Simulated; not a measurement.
# F3RbCa, PBE: a self-consistent calculation at fixed positions

Program: an electronic-structure code (development build), plane waves with its own PAW datasets. The cell is a slab in vacuum. It was generated, and needn't be a real material.

## Input

Lengths are in Å, energies in eV and positions fractional. Keys for the starting density, mixing and convergence are left out.

```yaml
crystal:
  lattice:
    - [4.349047, 0.0, 0.0]
    - [-0.073418, 4.505732, 0.0]
    - [0.0, 0.0, 14.857228]
  atoms:
    - { symbol: F, position: [0.999776, 0.514191, 0.082931] }
    - { symbol: F, position: [0.523863, 0.965979, 0.074762] }
    - { symbol: F, position: [0.526224, 0.493285, 0.221274] }
    - { symbol: Rb, position: [0.023708, 0.004427, 0.240991] }
    - { symbol: Ca, position: [0.465617, 0.485942, 0.070294] }
kpoints:
  mp_grid: { grid: [4, 4, 1], shift: [0.5, 0.0, 0.0] }
magnetization:
  spin_polarized: false
scf:
  occupations: { method: fermi_dirac }
  lower_state_search: "off"
hamiltonian:
  pseudopotentials: { kind: paw }
  xc: pbe
basis:
  ecutwfc: 420
```

## Result

- Free energy: -7516.9309 eV per cell, -1503.3862 eV per atom (its zero depends on the PAW datasets)
- Energy extrapolated to zero smearing: -7516.9309 eV per cell
- Valence electrons: 40
- k-points at the start of the run: 8
- Spin: not polarised

Electrons near each atom are the smooth valence density's integral over a sphere (radii in Å: F 0.96, Rb 1.40, Ca 1.40). The spheres may overlap, only waves up to 11 Å⁻¹ are summed, and the values aren't ionic charges.

| Atom | Electrons |
|---|---|
| F 1 | 6.73 |
| F 2 | 6.70 |
| F 3 | 6.67 |
| Rb 4 | 7.43 |
| Ca 5 | 8.69 |

Long-wave Fourier components of the smooth valence density, as the integral over the cell of the density times exp(-iG·r), in electrons:

| h k l | d, Å | Re | Im |
|---|---|---|---|
| 0 0 1 | 14.857 | 22.8 | -26.3 |
| 0 0 2 | 7.429 | -1.03 | -21.7 |
| 0 0 3 | 4.952 | -1.53 | -8.49 |
| 0 1 0 | 4.506 | -7.76 | 0.89 |
| 1 0 0 | 4.348 | -7.39 | -0.35 |
| 0 1 1 | 4.312 | -6.87 | 5.00 |
| 0 1 -1 | 4.312 | -7.27 | -2.78 |
| 1 0 1 | 4.173 | -7.03 | 2.82 |
| 1 0 -1 | 4.173 | -6.97 | -3.51 |
| 0 1 2 | 3.853 | -2.26 | 8.29 |
| 0 1 -2 | 3.853 | -4.20 | -6.10 |
| 1 0 2 | 3.753 | -4.10 | 5.64 |
| 1 0 -2 | 3.753 | -3.93 | -6.65 |
| 0 0 4 | 3.714 | 3.70 | -12.6 |

This state isn't known to be the ground state.
